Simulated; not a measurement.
# Li4Ag2Ge2Se8, a composed functional: a self-consistent calculation at fixed positions

Program: an electronic-structure code (development build), plane waves with its own PAW datasets. The cell is a known structure type with other elements put in, at an estimated volume. It was generated, and needn't be a real material.

## Input

Lengths are in Å, energies in eV and positions fractional. Keys for the starting density, mixing and convergence are left out.

```yaml
crystal:
  lattice:
    - [6.601915, 0.0, 0.0]
    - [0.0, 6.911681, 0.0]
    - [-0.00913, 0.0, 8.306129]
  atoms:
    - { symbol: Li, position: [0.05, 0.84, 0.89] }
    - { symbol: Li, position: [0.55, 0.16, 0.39] }
    - { symbol: Li, position: [0.54, 0.689, 0.114] }
    - { symbol: Li, position: [0.04, 0.311, 0.614] }
    - { symbol: Ag, position: [0.5253, 0.67983, 0.64247] }
    - { symbol: Ag, position: [0.0253, 0.32017, 0.14247] }
    - { symbol: Ge, position: [0.02507, 0.82275, 0.38942] }
    - { symbol: Ge, position: [0.52507, 0.17725, 0.88942] }
    - { symbol: Se, position: [0.64052, 0.34149, 0.65309] }
    - { symbol: Se, position: [0.14052, 0.65851, 0.15309] }
    - { symbol: Se, position: [0.64566, 0.85216, 0.88273] }
    - { symbol: Se, position: [0.14566, 0.14784, 0.38273] }
    - { symbol: Se, position: [0.66495, 0.81335, 0.39573] }
    - { symbol: Se, position: [0.16495, 0.18665, 0.89573] }
    - { symbol: Se, position: [0.15131, 0.6802, 0.62928] }
    - { symbol: Se, position: [0.65131, 0.3198, 0.12928] }
kpoints:
  mp_grid: { grid: [3, 3, 2], shift: [0.0, 0.5, 0.5] }
magnetization:
  spin_polarized: false
scf:
  occupations: { method: fermi_dirac, width: 0.1436 }
  lower_state_search: "off"
hamiltonian:
  pseudopotentials: { kind: paw }
  xc: { exchange: slater, correlation: pbe }
basis:
  ecutwfc: 420
```

## Result

- Free energy: -66733.3615 eV per cell, -4170.8351 eV per atom (its zero depends on the PAW datasets)
- Energy extrapolated to zero smearing: -66733.0775 eV per cell
- Valence electrons: 206
- k-points at the start of the run: 6
- Spin: not polarised

Electrons near each atom are the smooth valence density's integral over a sphere (radii in Å: Li 1.40, Ag 1.40, Ge 1.40, Se 1.40). The spheres may overlap, only waves up to 11 Å⁻¹ are summed, and the values aren't ionic charges.

| Atom | Electrons |
|---|---|
| Li 1 | 2.77 |
| Li 2 | 2.77 |
| Li 3 | 2.81 |
| Li 4 | 2.81 |
| Ag 5 | 18.28 |
| Ag 6 | 18.28 |
| Ge 7 | 13.07 |
| Ge 8 | 13.07 |
| Se 9 | 15.00 |
| Se 10 | 15.00 |
| Se 11 | 15.05 |
| Se 12 | 15.05 |
| Se 13 | 15.05 |
| Se 14 | 15.05 |
| Se 15 | 15.01 |
| Se 16 | 15.01 |

Long-wave Fourier components of the smooth valence density, as its integral over the cell times exp(-iG·r), in electrons:

| h k l | d, Å | Re | Im |
|---|---|---|---|
| 0 1 0 | 6.912 | -2.18 | 0.00 |
| 0 1 1 | 5.313 | -7.47 | -36.5 |
| 0 1 -1 | 5.313 | 7.47 | -36.5 |
| 1 0 -1 | 5.171 | 5.82 | 39.8 |
| 1 0 1 | 5.165 | -6.46 | -39.7 |
| 1 1 0 | 4.774 | -2.36 | -5.44 |
| 1 -1 0 | 4.774 | 2.36 | 5.44 |
| 0 0 2 | 4.153 | -2.36 | -7.16 |
| 1 1 -1 | 4.141 | -16.4 | 0.29 |
| 1 -1 -1 | 4.141 | -16.4 | 0.29 |
| 1 1 1 | 4.138 | -15.8 | 7.36 |
| 1 -1 1 | 4.138 | -15.8 | 7.36 |
| 0 1 2 | 3.560 | 13.3 | 69.9 |
| 0 1 -2 | 3.560 | 13.3 | -69.9 |

This state isn't known to be the ground state.
